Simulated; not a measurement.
# W2Cu4S8, r2SCAN: a self-consistent calculation at fixed positions

Program: an electronic-structure code (development build), plane waves with its own PAW datasets. The cell is disordered. It was generated, and needn't be a real material. It carries a charge of -2 e.

## Input

Lengths are in Å, energies in eV and positions fractional. Keys for the starting density, mixing and convergence are left out.

```yaml
crystal:
  lattice:
    - [6.865149, 0.256324, 0.108846]
    - [-0.1957, 6.454947, 0.792592]
    - [-0.123489, -0.576052, 7.608009]
  atoms:
    - { symbol: W, position: [0.940726, 0.357002, 0.8953] }
    - { symbol: W, position: [0.787509, 0.988745, 0.610498] }
    - { symbol: Cu, position: [0.565264, 0.668418, 0.877001] }
    - { symbol: Cu, position: [0.663619, 0.856006, 0.218324] }
    - { symbol: Cu, position: [0.510656, 0.553882, 0.504522] }
    - { symbol: Cu, position: [0.148369, 0.843533, 0.873539] }
    - { symbol: S, position: [0.558552, 0.277047, 0.230031] }
    - { symbol: S, position: [0.324079, 0.602269, 0.17128] }
    - { symbol: S, position: [0.955236, 0.552853, 0.253874] }
    - { symbol: S, position: [0.490859, 0.245285, 0.81361] }
    - { symbol: S, position: [0.189649, 0.197373, 0.596298] }
    - { symbol: S, position: [0.288897, 0.944208, 0.348421] }
    - { symbol: S, position: [0.101481, 0.600346, 0.572352] }
    - { symbol: S, position: [0.964719, 0.146981, 0.262658] }
kpoints:
  mp_grid: { grid: [3, 3, 3], shift: [0.0, 0.5, 0.5] }
magnetization:
  spin_polarized: false
scf:
  occupations: { method: fermi_dirac }
  lower_state_search: "off"
hamiltonian:
  pseudopotentials: { kind: paw }
  xc: r2scan
total_charge: -2
basis:
  ecutwfc: 500
```

## Result

- Free energy: -54531.2683 eV per cell, -3895.0906 eV per atom (its zero depends on the PAW datasets)
- Energy extrapolated to zero smearing: -54531.0061 eV per cell
- Valence electrons: 154
- k-points at the start of the run: 14
- Spin: not polarised

Electrons near each atom are the smooth valence density's integral over a sphere (radii in Å: W 1.40, Cu 1.40, S 1.32). The spheres may overlap, only waves up to 11 Å⁻¹ are summed, and the values aren't ionic charges.

| Atom | Electrons |
|---|---|
| W 1 | 11.75 |
| W 2 | 11.74 |
| Cu 3 | 18.03 |
| Cu 4 | 18.03 |
| Cu 5 | 17.96 |
| Cu 6 | 17.95 |
| S 7 | 5.00 |
| S 8 | 5.04 |
| S 9 | 5.05 |
| S 10 | 5.01 |
| S 11 | 5.04 |
| S 12 | 5.02 |
| S 13 | 5.03 |
| S 14 | 5.03 |

Long-wave Fourier components of the smooth valence density, as the integral over the cell of the density times exp(-iG·r), in electrons:

| h k l | d, Å | Re | Im |
|---|---|---|---|
| 0 0 1 | 7.622 | 3.94 | 9.42 |
| 1 0 0 | 6.870 | -16.3 | 12.3 |
| 0 1 0 | 6.499 | -4.34 | 32.3 |
| 1 0 -1 | 5.112 | -1.12 | -10.3 |
| 1 0 1 | 5.094 | 20.3 | 7.39 |
| 0 1 1 | 5.064 | 2.65 | 4.00 |
| 0 1 -1 | 4.834 | 3.83 | 15.5 |
| 1 1 0 | 4.743 | 16.5 | -15.8 |
| 1 -1 0 | 4.700 | 18.5 | 23.4 |
| 1 1 1 | 4.086 | 3.89 | 6.90 |
| 1 -1 -1 | 4.068 | -28.3 | -8.97 |
| 1 1 -1 | 3.970 | -12.4 | -35.9 |
| 1 -1 1 | 3.937 | -4.66 | -5.09 |
| 0 0 2 | 3.811 | -7.63 | 21.3 |

This state isn't known to be the ground state.
